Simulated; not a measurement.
# WMnP2Rb2, r2SCAN: a self-consistent calculation at fixed positions

Program: an electronic-structure code (development build), plane waves with its own PAW datasets. The cell is a crystal's, with a point defect. It was generated, and needn't be a real material.

## Input

Lengths are in Å, energies in eV and positions fractional. Keys for the starting density, mixing and convergence are left out.

```yaml
crystal:
  lattice:
    - [4.191748, -0.033793, -0.072215]
    - [-0.033793, 4.151904, -0.01121]
    - [-0.134662, -0.020904, 7.85015]
  atoms:
    - { symbol: W, position: [0.956983, 0.007482, 0.009156] }
    - { symbol: Mn, position: [0.538462, 0.444569, 0.005784] }
    - { symbol: P, position: [0.024047, 0.511918, 0.172332] }
    - { symbol: P, position: [0.503236, 0.976419, 0.850345] }
    - { symbol: Rb, position: [0.02033, 0.501858, 0.630522] }
    - { symbol: Rb, position: [0.487568, 0.997699, 0.332743] }
kpoints:
  mp_grid: { grid: [4, 4, 3], shift: [0.0, 0.0, 0.0] }
magnetization:
  spin_polarized: false
scf:
  occupations: { method: fermi_dirac }
  lower_state_search: "off"
hamiltonian:
  pseudopotentials: { kind: paw }
  xc: r2scan
basis:
  ecutwfc: 500
```

## Result

- Free energy: -22375.2187 eV per cell, -3729.2031 eV per atom (its zero depends on the PAW datasets)
- Energy extrapolated to zero smearing: -22375.1153 eV per cell
- Valence electrons: 57
- k-points at the start of the run: 26
- Spin: not polarised

Electrons near each atom are the smooth valence density's integral over a sphere (radii in Å: W 1.40, Mn 1.40, P 1.39, Rb 1.40). The spheres may overlap, only waves up to 11 Å⁻¹ are summed, and the values aren't ionic charges.

| Atom | Electrons |
|---|---|
| W 1 | 12.64 |
| Mn 2 | 14.75 |
| P 3 | 4.85 |
| P 4 | 4.97 |
| Rb 5 | 7.51 |
| Rb 6 | 7.58 |

Long-wave Fourier components of the smooth valence density, as its integral over the cell times exp(-iG·r), in electrons:

| h k l | d, Å | Re | Im |
|---|---|---|---|
| 0 0 1 | 7.847 | 22.3 | -2.66 |
| 1 0 0 | 4.189 | -2.49 | 4.05 |
| 0 1 0 | 4.151 | -1.73 | -3.85 |
| 0 0 2 | 3.923 | 15.4 | -2.30 |
| 1 0 -1 | 3.750 | -3.92 | 2.09 |
| 0 1 -1 | 3.678 | -0.44 | -0.22 |
| 0 1 1 | 3.661 | -1.04 | -8.17 |
| 1 0 1 | 3.644 | -3.98 | 9.43 |
| 1 -1 0 | 2.973 | 3.64 | -2.82 |
| 1 1 0 | 2.925 | 5.73 | 3.11 |
| 1 0 -2 | 2.914 | -1.74 | 15.1 |
| 0 1 -2 | 2.860 | -3.46 | -13.9 |
| 0 1 2 | 2.843 | -4.28 | 5.85 |
| 1 0 2 | 2.816 | -2.00 | -5.19 |

This state isn't known to be the ground state.
